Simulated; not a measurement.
# Si4S8Pt, PBE: a self-consistent calculation at fixed positions

Program: an electronic-structure code (development build), plane waves with its own PAW datasets. The cell is a crystal's, with a point defect. It was generated, and needn't be a real material.

## Input

Lengths are in Å, energies in eV and positions fractional. Keys for the starting density, mixing and convergence are left out.

```yaml
crystal:
  lattice:
    - [-0.052021, 5.681309, 5.60968]
    - [4.59353, -2.878269, 2.800416]
    - [4.612365, 2.85152, -2.858962]
  atoms:
    - { symbol: Si, position: [0.125643, 0.121078, 0.878194] }
    - { symbol: Si, position: [0.6233, 0.632672, 0.382538] }
    - { symbol: Si, position: [0.372429, 0.374837, 0.629649] }
    - { symbol: Si, position: [0.872158, 0.882047, 0.12855] }
    - { symbol: S, position: [0.102294, 0.021635, 0.221669] }
    - { symbol: S, position: [0.597678, 0.514244, 0.729916] }
    - { symbol: S, position: [0.390624, 0.484887, 0.268824] }
    - { symbol: S, position: [0.887826, 0.98858, 0.765677] }
    - { symbol: S, position: [0.147169, 0.479156, 0.773082] }
    - { symbol: S, position: [0.640278, 0.971194, 0.256339] }
    - { symbol: S, position: [0.351583, 0.029205, 0.735371] }
    - { symbol: S, position: [0.855393, 0.521446, 0.233092] }
    - { symbol: Pt, position: [0.713461, 0.259052, 0.526371] }
kpoints:
  mp_grid: { grid: [3, 3, 3], shift: [0.0, 0.0, 0.5] }
magnetization:
  spin_polarized: false
scf:
  occupations: { method: fermi_dirac }
  lower_state_search: "off"
hamiltonian:
  pseudopotentials: { kind: paw }
  xc: pbe
basis:
  ecutwfc: 420
```

## Result

- Free energy: -22288.0887 eV per cell, -1714.4684 eV per atom (its zero depends on the PAW datasets)
- Energy extrapolated to zero smearing: -22288.0878 eV per cell
- Valence electrons: 82
- k-points at the start of the run: 14
- Spin: not polarised

Electrons near each atom are the smooth valence density's integral over a sphere (radii in Å: Si 1.40, S 1.32, Pt 1.40). The spheres may overlap, only waves up to 11 Å⁻¹ are summed, and the values aren't ionic charges.

| Atom | Electrons |
|---|---|
| Si 1 | 4.02 |
| Si 2 | 4.15 |
| Si 3 | 4.10 |
| Si 4 | 3.97 |
| S 5 | 5.50 |
| S 6 | 5.64 |
| S 7 | 5.39 |
| S 8 | 5.48 |
| S 9 | 5.44 |
| S 10 | 5.55 |
| S 11 | 5.51 |
| S 12 | 5.47 |
| Pt 13 | 17.12 |

Long-wave Fourier components of the smooth valence density, as its integral over the cell times exp(-iG·r), in electrons:

| h k l | d, Å | Re | Im |
|---|---|---|---|
| 1 0 0 | 7.983 | -4.03 | 15.8 |
| 0 0 1 | 6.076 | -14.9 | 2.63 |
| 0 1 0 | 6.046 | -0.93 | -16.0 |
| 1 -1 0 | 4.862 | 1.50 | -3.38 |
| 1 0 1 | 4.837 | 16.1 | -15.1 |
| 1 0 -1 | 4.833 | 5.36 | -13.5 |
| 1 1 0 | 4.779 | 14.3 | 2.71 |
| 0 1 1 | 4.603 | 13.8 | 13.8 |
| 0 1 -1 | 4.026 | -1.78 | 13.2 |
| 1 -1 -1 | 4.010 | 11.7 | 5.93 |
| 2 0 0 | 3.991 | -12.1 | -5.74 |
| 1 1 1 | 3.965 | -14.0 | 0.26 |
| 1 -1 1 | 3.613 | 12.6 | 1.84 |
| 1 1 -1 | 3.577 | -11.5 | -4.34 |

This state isn't known to be the ground state.
